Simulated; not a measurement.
# In2Mn4Zn, r2SCAN: a self-consistent calculation at fixed positions

Program: an electronic-structure code (development build), plane waves with its own PAW datasets. The cell is a crystal's, with a point defect. It was generated, and needn't be a real material.

## Input

Lengths are in Å, energies in eV and positions fractional. Keys for the starting density, mixing and convergence are left out.

```yaml
crystal:
  lattice:
    - [3.39974, -0.01468, 0.081234]
    - [-1.712584, 2.954961, 0.008073]
    - [0.261902, 0.181263, 11.355786]
  atoms:
    - { symbol: In, position: [0.3184, 0.666166, 0.00109] }
    - { symbol: In, position: [0.644779, 0.305101, 0.504228] }
    - { symbol: Mn, position: [0.353927, 0.715634, 0.378831] }
    - { symbol: Mn, position: [0.679097, 0.354461, 0.868807] }
    - { symbol: Mn, position: [0.9806, 0.994217, 0.634912] }
    - { symbol: Mn, position: [0.970612, 0.978585, 0.129549] }
    - { symbol: Zn, position: [0.612167, 0.356301, 0.231183] }
kpoints:
  mp_grid: { grid: [6, 6, 2], shift: [0.0, 0.0, 0.5] }
magnetization:
  spin_polarized: false
scf:
  occupations: { method: fermi_dirac }
  lower_state_search: "off"
hamiltonian:
  pseudopotentials: { kind: paw }
  xc: r2scan
basis:
  ecutwfc: 500
```

## Result

- Free energy: -30150.9920 eV per cell, -4307.2846 eV per atom (its zero depends on the PAW datasets)
- Energy extrapolated to zero smearing: -30150.6800 eV per cell
- Valence electrons: 98
- k-points at the start of the run: 36
- Spin: not polarised

Electrons near each atom are the smooth valence density's integral over a sphere (radii in Å: In 1.40, Mn 1.40, Zn 1.40). The spheres may overlap, only waves up to 11 Å⁻¹ are summed, and the values aren't ionic charges.

| Atom | Electrons |
|---|---|
| In 1 | 12.10 |
| In 2 | 12.17 |
| Mn 3 | 14.64 |
| Mn 4 | 14.27 |
| Mn 5 | 14.30 |
| Mn 6 | 14.98 |
| Zn 7 | 11.88 |

Long-wave Fourier components of the smooth valence density, as its integral over the cell times exp(-iG·r), in electrons:

| h k l | d, Å | Re | Im |
|---|---|---|---|
| 0 0 1 | 11.342 | 1.09 | -10.3 |
| 0 0 2 | 5.671 | 8.58 | -3.17 |
| 0 0 3 | 3.781 | -4.11 | 6.82 |
| 1 -1 0 | 2.955 | 0.67 | -8.48 |
| 0 1 0 | 2.946 | 0.59 | -3.41 |
| 1 0 0 | 2.930 | -4.40 | 8.70 |
| 1 0 1 | 2.877 | -4.25 | 8.21 |
| 1 -1 1 | 2.877 | 5.28 | 0.69 |
| 0 1 1 | 2.875 | 2.97 | 2.69 |
| 1 -1 -1 | 2.843 | -2.05 | -2.38 |
| 0 0 4 | 2.835 | -18.0 | 5.83 |
| 0 1 -1 | 2.829 | -11.3 | -1.79 |
| 1 0 -1 | 2.799 | 8.87 | -6.45 |
| 1 0 2 | 2.666 | 0.56 | -34.2 |

This state isn't known to be the ground state.
